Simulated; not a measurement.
# CsMg2F6K, r2SCAN: a self-consistent calculation at fixed positions

Program: an electronic-structure code (development build), plane waves with its own PAW datasets. The cell is a stack of two films. It was generated, and needn't be a real material.

## Input

Lengths are in Å, energies in eV and positions fractional. Keys for the starting density, mixing and convergence are left out.

```yaml
crystal:
  lattice:
    - [4.144201, -0.057339, 0.060954]
    - [-0.057339, 4.012976, -0.054342]
    - [0.137965, -0.122998, 9.093547]
  atoms:
    - { symbol: Cs, position: [0.089893, 0.177195, 0.344766] }
    - { symbol: Mg, position: [0.592639, 0.672237, 0.119656] }
    - { symbol: F, position: [0.597575, 0.179595, 0.117192] }
    - { symbol: F, position: [0.579972, 0.655152, 0.343454] }
    - { symbol: F, position: [0.102121, 0.681483, 0.117566] }
    - { symbol: K, position: [0.645551, 0.616562, 0.621627] }
    - { symbol: Mg, position: [0.120773, 0.104114, 0.837316] }
    - { symbol: F, position: [0.113745, 0.635908, 0.848341] }
    - { symbol: F, position: [0.637668, 0.138118, 0.85075] }
    - { symbol: F, position: [0.150169, 0.132482, 0.62778] }
kpoints:
  mp_grid: { grid: [4, 5, 2], shift: [0.0, 0.5, 0.5] }
magnetization:
  spin_polarized: false
scf:
  occupations: { method: fermi_dirac }
  lower_state_search: "off"
hamiltonian:
  pseudopotentials: { kind: paw }
  xc: r2scan
basis:
  ecutwfc: 500
```

## Result

- Free energy: -15955.2510 eV per cell, -1595.5251 eV per atom (its zero depends on the PAW datasets)
- Energy extrapolated to zero smearing: -15955.2510 eV per cell
- Valence electrons: 80
- k-points at the start of the run: 20
- Spin: not polarised

Electrons near each atom are the smooth valence density's integral over a sphere (radii in Å: Cs 1.40, Mg 1.40, F 0.96, K 1.40). The spheres may overlap, only waves up to 11 Å⁻¹ are summed, and the values aren't ionic charges.

| Atom | Electrons |
|---|---|
| Cs 1 | 6.76 |
| Mg 2 | 9.36 |
| F 3 | 6.78 |
| F 4 | 6.76 |
| F 5 | 6.76 |
| K 6 | 7.83 |
| Mg 7 | 9.62 |
| F 8 | 6.77 |
| F 9 | 6.75 |
| F 10 | 6.77 |

Long-wave Fourier components of the smooth valence density, as its integral over the cell times exp(-iG·r), in electrons:

| h k l | d, Å | Re | Im |
|---|---|---|---|
| 0 0 1 | 9.088 | 11.1 | 1.92 |
| 0 0 2 | 4.544 | -10.6 | -3.60 |
| 1 0 0 | 4.142 | -1.83 | -0.24 |
| 0 1 0 | 4.011 | 0.70 | 2.58 |
| 1 0 1 | 3.811 | 7.10 | 11.6 |
| 1 0 -1 | 3.728 | -8.06 | -10.9 |
| 0 1 -1 | 3.706 | -8.34 | -6.64 |
| 0 1 1 | 3.634 | 11.9 | 10.7 |
| 1 0 2 | 3.107 | 3.68 | 11.3 |
| 0 1 -2 | 3.047 | -9.96 | -4.86 |
| 0 0 3 | 3.029 | -13.0 | -4.83 |
| 1 0 -2 | 3.017 | -8.31 | -6.45 |
| 0 1 2 | 2.968 | 5.31 | 8.20 |
| 1 -1 0 | 2.922 | 10.1 | -1.03 |

This state isn't known to be the ground state.
